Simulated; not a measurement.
# Rb2NaCrF6, PBE +U: a self-consistent calculation at fixed positions

Program: an electronic-structure code (development build), plane waves with its own PAW datasets. The cell is a slab in vacuum. It was generated, and needn't be a real material.

## Input

Lengths are in Å, energies in eV and positions fractional. Keys for the starting density, mixing and convergence are left out.

```yaml
crystal:
  lattice:
    - [6.030816, 0.0, 0.0]
    - [3.128799, -5.213699, 0.0]
    - [0.0, 0.0, 20.87844846]
  atoms:
    - { symbol: Rb, position: [0.297559, 0.288415, 0.41949258] }
    - { symbol: Rb, position: [0.929792, 0.981939, 0.53183477] }
    - { symbol: Na, position: [0.604624, 0.648167, 0.47568963] }
    - { symbol: Cr, position: [0.250357, 0.322291, 0.59288163], spin: 3.0 }
    - { symbol: F, position: [0.80124, 0.304628, 0.41022392] }
    - { symbol: F, position: [0.41628, 0.472725, 0.53903831] }
    - { symbol: F, position: [0.420304, 0.99677, 0.53555136] }
    - { symbol: F, position: [0.795965, 0.802758, 0.41275381] }
    - { symbol: F, position: [0.274741, 0.799102, 0.40711838] }
    - { symbol: F, position: [0.968626, 0.492059, 0.53580616] }
kpoints:
  mp_grid: { grid: [4, 4, 1], shift: [0.0, 0.0, 0.0] }
magnetization:
  spin_polarized: true
scf:
  occupations: { method: fermi_dirac }
hamiltonian:
  pseudopotentials: { kind: paw }
  xc: pbe
  hubbard:
    projectors: all-electron-ortho-atomic
    sites: [{ species: Cr, l: d, u: 4.88, j: 0.51 }]
efield:
  axis: 3
  dipole_correction: true
  amplitude: -0.042
basis:
  ecutwfc: 420
```

## Result

- Free energy: -16249.8084 eV per cell, -1624.9808 eV per atom (its zero depends on the PAW datasets)
- Energy extrapolated to zero smearing: -16249.7334 eV per cell
- Valence electrons: 83
- k-points at the start of the run: 10
- Spin: collinear
- Total spin moment of the cell: about 3.0 μB

Electrons near each atom are the smooth valence density's integral over a sphere (radii in Å: Rb 1.40, Na 1.40, Cr 1.40, F 0.96). The spheres may overlap, only waves up to 11 Å⁻¹ are summed, and the values aren't ionic charges. The spin moments are the program's own, from other spheres that don't overlap.

| Atom | Electrons | Spin moment, μB |
|---|---|---|
| Rb 1 | 7.45 | 0.00 |
| Rb 2 | 7.45 | 0.00 |
| Na 3 | 8.51 | 0.00 |
| Cr 4 | 13.15 | 2.92 |
| F 5 | 6.52 | -0.38 |
| F 6 | 6.69 | 0.00 |
| F 7 | 6.68 | 0.01 |
| F 8 | 6.52 | -0.36 |
| F 9 | 6.50 | -0.41 |
| F 10 | 6.71 | -0.01 |

Eigenvalues of the Hubbard occupation matrices (spin up; spin down):

- Cr 4 3d: 0.17 0.98 0.98 0.99 0.99; 0.03 0.04 0.04 0.06 0.11

Long-wave Fourier components of the smooth valence density, as the integral over the cell of the density times exp(-iG·r), in electrons:

| h k l | d, Å | Re | Im |
|---|---|---|---|
| 0 0 1 | 20.878 | -74.8 | -2.91 |
| 0 0 2 | 10.439 | 53.0 | 3.89 |
| 0 0 3 | 6.960 | -25.0 | -1.72 |
| 1 1 0 | 5.269 | -12.1 | 0.33 |
| 0 0 4 | 5.220 | -0.59 | -3.54 |
| 0 1 0 | 5.214 | -9.42 | -4.82 |
| 1 0 0 | 5.171 | -4.31 | -9.52 |
| 1 1 1 | 5.109 | 5.73 | -6.21 |
| 1 1 -1 | 5.109 | 15.3 | 7.04 |
| 0 1 1 | 5.058 | 15.7 | 0.55 |
| 0 1 -1 | 5.058 | 1.38 | 6.02 |
| 1 0 1 | 5.019 | 12.3 | 7.75 |
| 1 0 -1 | 5.019 | -3.44 | 7.27 |
| 1 1 2 | 4.704 | 1.76 | 8.43 |

This state isn't known to be the ground state.
